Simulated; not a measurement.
# O6Ti2Ba2, PBE +U: a self-consistent calculation at fixed positions

Program: an electronic-structure code (development build), plane waves with its own PAW datasets. The cell matches entry 1542189 of the Crystallography Open Database, at 1.034 times its volume per atom.

## Input

Lengths are in Å, energies in eV and positions fractional. Keys for the starting density, mixing and convergence are left out.

```yaml
crystal:
  lattice:
    - [4.12794527, 0.0, 0.0]
    - [0.0, 8.25589054, 0.0]
    - [0.0, 0.0, 4.12794527]
  atoms:
    - { symbol: O, position: [0.0, 0.0, 0.5] }
    - { symbol: O, position: [0.0, 0.5, 0.5] }
    - { symbol: O, position: [0.5, 0.0, 0.0] }
    - { symbol: O, position: [0.5, 0.5, 0.0] }
    - { symbol: O, position: [0.0, 0.25, 0.0] }
    - { symbol: O, position: [0.0, 0.75, 0.0] }
    - { symbol: Ti, position: [0.5, 0.25, 0.5], spin: 1.0 }
    - { symbol: Ti, position: [0.5, 0.75, 0.5], spin: 1.0 }
    - { symbol: Ba, position: [0.0, 0.0, 0.0] }
    - { symbol: Ba, position: [0.0, 0.5, 0.0] }
kpoints:
  mp_grid: { grid: [4, 2, 4], shift: [0.5, 0.5, 0.5] }
magnetization:
  spin_polarized: true
scf:
  occupations: { method: fermi_dirac }
hamiltonian:
  pseudopotentials: { kind: paw }
  xc: pbe
  hubbard:
    projectors: all-electron-ortho-atomic
    sites: [{ species: Ti, l: d, u_eff: 6.28 }]
basis:
  ecutwfc: 420
```

## Result

- Free energy: -20283.9519 eV per cell, -2028.3952 eV per atom (its zero depends on the PAW datasets)
- Energy extrapolated to zero smearing: -20283.8716 eV per cell
- Valence electrons: 80
- k-points at the start of the run: 3
- Spin: collinear
- Total spin moment of the cell: about 5.9 μB

Electrons near each atom are the smooth valence density's integral over a sphere (radii in Å: O 0.95, Ti 1.40, Ba 1.40). The spheres may overlap, only waves up to 11 Å⁻¹ are summed, and the values aren't ionic charges. The spin moments are the program's own, from other spheres that don't overlap.

| Atom | Electrons | Spin moment, μB |
|---|---|---|
| O 1 | 5.72 | 0.18 |
| O 2 | 5.72 | 0.18 |
| O 3 | 5.72 | 0.18 |
| O 4 | 5.72 | 0.18 |
| O 5 | 5.72 | 0.18 |
| O 6 | 5.72 | 0.18 |
| Ti 7 | 10.17 | 1.82 |
| Ti 8 | 10.17 | 1.82 |
| Ba 9 | 8.52 | 0.17 |
| Ba 10 | 8.52 | 0.17 |

Long-wave Fourier components of the smooth valence density, as its integral over the cell times exp(-iG·r), in electrons:

| h k l | d, Å | Re | Im |
|---|---|---|---|
| 0 0 1 | 4.128 | 4.16 | 0.00 |
| 0 2 0 | 4.128 | 4.16 | 0.00 |
| 1 0 0 | 4.128 | 4.16 | 0.00 |
| 0 2 1 | 2.919 | 11.8 | 0.00 |
| 0 2 -1 | 2.919 | 11.8 | 0.00 |
| 1 0 1 | 2.919 | 11.8 | 0.00 |
| 1 0 -1 | 2.919 | 11.8 | 0.00 |
| 1 2 0 | 2.919 | 11.8 | 0.00 |
| 1 -2 0 | 2.919 | 11.8 | 0.00 |
| 1 2 1 | 2.383 | -30.3 | 0.00 |
| 1 2 -1 | 2.383 | -30.3 | 0.00 |
| 1 -2 1 | 2.383 | -30.3 | 0.00 |
| 1 -2 -1 | 2.383 | -30.3 | 0.00 |
| 0 0 2 | 2.064 | 31.8 | 0.00 |

This state isn't known to be the ground state.
